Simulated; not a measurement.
# Ni5Th, r2SCAN: a self-consistent calculation at fixed positions

Program: an electronic-structure code (development build), plane waves with its own PAW datasets. The cell is a known structure type with other elements put in, then strained and with its atoms displaced. It was generated, and needn't be a real material.

## Input

Lengths are in Å, energies in eV and positions fractional. Keys for the starting density, mixing and convergence are left out.

```yaml
crystal:
  lattice:
    - [2.458157, 4.394435, -0.075445]
    - [-2.600867, 4.476828, -0.092259]
    - [0.013459, -0.077504, 3.9792]
  atoms:
    - { symbol: Ni, position: [0.508519, 0.50474, 0.503007] }
    - { symbol: Ni, position: [0.482099, 0.031202, 0.483753] }
    - { symbol: Ni, position: [0.980215, 0.505538, 0.494877] }
    - { symbol: Ni, position: [0.340964, 0.314581, 0.986163] }
    - { symbol: Ni, position: [0.667433, 0.680721, 0.00987] }
    - { symbol: Th, position: [0.983763, 0.999103, 0.023224] }
kpoints:
  mp_grid: { grid: [4, 4, 5], shift: [0.5, 0.0, 0.5] }
magnetization:
  spin_polarized: false
scf:
  occupations: { method: fermi_dirac }
  lower_state_search: "off"
hamiltonian:
  pseudopotentials: { kind: paw }
  xc: r2scan
basis:
  ecutwfc: 500
```

## Result

- Free energy: -42472.6626 eV per cell, -7078.7771 eV per atom (its zero depends on the PAW datasets)
- Energy extrapolated to zero smearing: -42472.5411 eV per cell
- Valence electrons: 102
- k-points at the start of the run: 40
- Spin: not polarised

Electrons near each atom are the smooth valence density's integral over a sphere (radii in Å: Ni 1.38, Th 1.40). The spheres may overlap, only waves up to 11 Å⁻¹ are summed, and the values aren't ionic charges.

| Atom | Electrons |
|---|---|
| Ni 1 | 17.77 |
| Ni 2 | 17.86 |
| Ni 3 | 17.83 |
| Ni 4 | 17.86 |
| Ni 5 | 17.86 |
| Th 6 | 8.54 |

Long-wave Fourier components of the smooth valence density, as the integral over the cell of the density times exp(-iG·r), in electrons:

| h k l | d, Å | Re | Im |
|---|---|---|---|
| 0 1 0 | 4.454 | -22.0 | -2.20 |
| 1 1 0 | 4.431 | -26.8 | -0.44 |
| 1 0 0 | 4.333 | -25.2 | 2.15 |
| 0 0 1 | 3.977 | -9.21 | -2.28 |
| 1 1 -1 | 3.018 | 3.32 | 0.45 |
| 0 1 -1 | 3.003 | 5.03 | 3.50 |
| 1 0 -1 | 2.950 | 1.41 | -0.06 |
| 0 1 1 | 2.932 | 7.99 | -0.18 |
| 1 0 1 | 2.910 | 4.62 | -0.19 |
| 1 1 1 | 2.905 | 0.04 | 3.12 |
| 1 2 0 | 2.587 | 15.3 | 5.96 |
| 1 -1 0 | 2.529 | 15.3 | -6.82 |
| 2 1 0 | 2.516 | 15.0 | -1.03 |
| 0 2 0 | 2.227 | 19.6 | -6.26 |

This state isn't known to be the ground state. Spin polarisation was switched off, and a magnetic state may lie much lower.
